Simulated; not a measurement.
# Sb2Mo6, a composed functional: a self-consistent calculation at fixed positions

Program: an electronic-structure code (development build), plane waves with its own PAW datasets. The cell is a known structure type with other elements put in, at an estimated volume. It was generated, and needn't be a real material.

## Input

Lengths are in Å, energies in eV and positions fractional. Keys for the starting density, mixing and convergence are left out.

```yaml
crystal:
  lattice:
    - [5.269694, 0.0, 0.0]
    - [0.0, 5.269694, 0.0]
    - [0.0, 0.0, 5.269694]
  atoms:
    - { symbol: Sb, position: [0.0, 0.0, 0.0] }
    - { symbol: Sb, position: [0.5, 0.5, 0.5] }
    - { symbol: Mo, position: [0.0, 0.5, 0.25] }
    - { symbol: Mo, position: [0.0, 0.5, 0.75] }
    - { symbol: Mo, position: [0.25, 0.0, 0.5] }
    - { symbol: Mo, position: [0.75, 0.0, 0.5] }
    - { symbol: Mo, position: [0.5, 0.75, 0.0] }
    - { symbol: Mo, position: [0.5, 0.25, 0.0] }
kpoints:
  mp_grid: { grid: [4, 4, 4], shift: [0.0, 0.0, 0.0] }
magnetization:
  spin_polarized: false
scf:
  occupations: { method: fermi_dirac }
  lower_state_search: "off"
hamiltonian:
  pseudopotentials: { kind: paw }
  xc: { exchange: r2scan, correlation: pbe }
basis:
  ecutwfc: 500
```

## Result

- Free energy: -42797.6812 eV per cell, -5349.7102 eV per atom (its zero depends on the PAW datasets)
- Energy extrapolated to zero smearing: -42797.5959 eV per cell
- Valence electrons: 114
- k-points at the start of the run: 10
- Spin: not polarised

Electrons near each atom are the smooth valence density's integral over a sphere (radii in Å: Sb 1.40, Mo 1.40). The spheres may overlap, only waves up to 11 Å⁻¹ are summed, and the values aren't ionic charges.

| Atom | Electrons |
|---|---|
| Sb 1 | 13.28 |
| Sb 2 | 13.28 |
| Mo 3 | 12.57 |
| Mo 4 | 12.57 |
| Mo 5 | 12.57 |
| Mo 6 | 12.57 |
| Mo 7 | 12.57 |
| Mo 8 | 12.57 |

Long-wave Fourier components of the smooth valence density, as its integral over the cell times exp(-iG·r), in electrons:

| h k l | d, Å | Re | Im |
|---|---|---|---|
| 0 1 1 | 3.726 | 1.97 | 0.00 |
| 0 1 -1 | 3.726 | 1.97 | 0.00 |
| 1 0 1 | 3.726 | 1.97 | 0.00 |
| 1 0 -1 | 3.726 | 1.97 | 0.00 |
| 1 1 0 | 3.726 | 1.97 | 0.00 |
| 1 -1 0 | 3.726 | 1.97 | 0.00 |
| 0 0 2 | 2.635 | 29.2 | 0.00 |
| 0 2 0 | 2.635 | 29.2 | 0.00 |
| 2 0 0 | 2.635 | 29.2 | 0.00 |
| 0 1 2 | 2.357 | 22.5 | 0.00 |
| 0 1 -2 | 2.357 | 22.5 | 0.00 |
| 0 2 1 | 2.357 | -22.5 | 0.00 |
| 0 2 -1 | 2.357 | -22.5 | 0.00 |
| 1 0 2 | 2.357 | -22.5 | 0.00 |

This state isn't known to be the ground state.
